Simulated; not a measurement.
# SnCoSe4Cu2, a composed functional: a self-consistent calculation at fixed positions

Program: an electronic-structure code (development build), plane waves with its own PAW datasets. The cell is a known structure type with other elements put in, then strained and with its atoms displaced. It was generated, and needn't be a real material.

## Input

Lengths are in Å, energies in eV and positions fractional. Keys for the starting density, mixing and convergence are left out.

```yaml
crystal:
  lattice:
    - [-0.023854, 5.695667, -0.001006]
    - [5.740556, -0.023854, -0.081689]
    - [2.940024, 2.836912, -5.741883]
  atoms:
    - { symbol: Sn, position: [0.496471, 0.497796, 0.002877] }
    - { symbol: Co, position: [0.00963, 0.989187, 0.982362] }
    - { symbol: Se, position: [0.365799, 0.368175, 0.731713] }
    - { symbol: Se, position: [0.611591, 0.083522, 0.278766] }
    - { symbol: Se, position: [0.859889, 0.879117, 0.74148] }
    - { symbol: Se, position: [0.103997, 0.632486, 0.286555] }
    - { symbol: Cu, position: [0.736865, 0.238437, 0.518752] }
    - { symbol: Cu, position: [0.242839, 0.754976, 0.492828] }
kpoints:
  mp_grid: { grid: [4, 4, 3], shift: [0.0, 0.5, 0.5] }
magnetization:
  spin_polarized: false
scf:
  occupations: { method: gaussian, width: 0.0143 }
  lower_state_search: "off"
hamiltonian:
  pseudopotentials: { kind: paw }
  xc: { exchange: { b88: 0.75, rpbe: 0.25 }, correlation: lda }
basis:
  ecutwfc: 420
```

## Result

- Free energy: -46660.6201 eV per cell, -5832.5775 eV per atom (its zero depends on the PAW datasets)
- Energy extrapolated to zero smearing: -46660.6196 eV per cell
- Valence electrons: 133
- k-points at the start of the run: 24
- Spin: not polarised

Electrons near each atom are the smooth valence density's integral over a sphere (radii in Å: Sn 1.40, Co 1.39, Se 1.40, Cu 1.40). The spheres may overlap, only waves up to 11 Å⁻¹ are summed, and the values aren't ionic charges.

| Atom | Electrons |
|---|---|
| Sn 1 | 12.26 |
| Co 2 | 16.35 |
| Se 3 | 15.12 |
| Se 4 | 15.12 |
| Se 5 | 15.24 |
| Se 6 | 15.15 |
| Cu 7 | 18.60 |
| Cu 8 | 18.76 |

Long-wave Fourier components of the smooth valence density, as its integral over the cell times exp(-iG·r), in electrons:

| h k l | d, Å | Re | Im |
|---|---|---|---|
| 0 0 1 | 5.699 | -16.0 | 3.23 |
| 0 1 1 | 5.185 | 9.02 | 0.31 |
| 1 0 1 | 5.096 | 2.01 | 0.93 |
| 1 0 0 | 5.094 | 3.34 | -0.37 |
| 0 1 0 | 5.068 | 9.08 | 3.50 |
| 1 -1 0 | 4.059 | -8.09 | -1.44 |
| 1 1 1 | 4.026 | -8.31 | -3.76 |
| 1 -1 -1 | 3.338 | 56.3 | -46.0 |
| 1 1 2 | 3.320 | 53.3 | -41.5 |
| 1 -1 1 | 3.276 | 53.1 | 45.0 |
| 1 1 0 | 3.257 | 45.0 | 48.0 |
| 0 1 2 | 3.210 | -5.23 | 3.18 |
| 1 0 2 | 3.161 | 8.28 | 2.91 |
| 1 0 -1 | 3.160 | 7.14 | -1.00 |

This state isn't known to be the ground state.
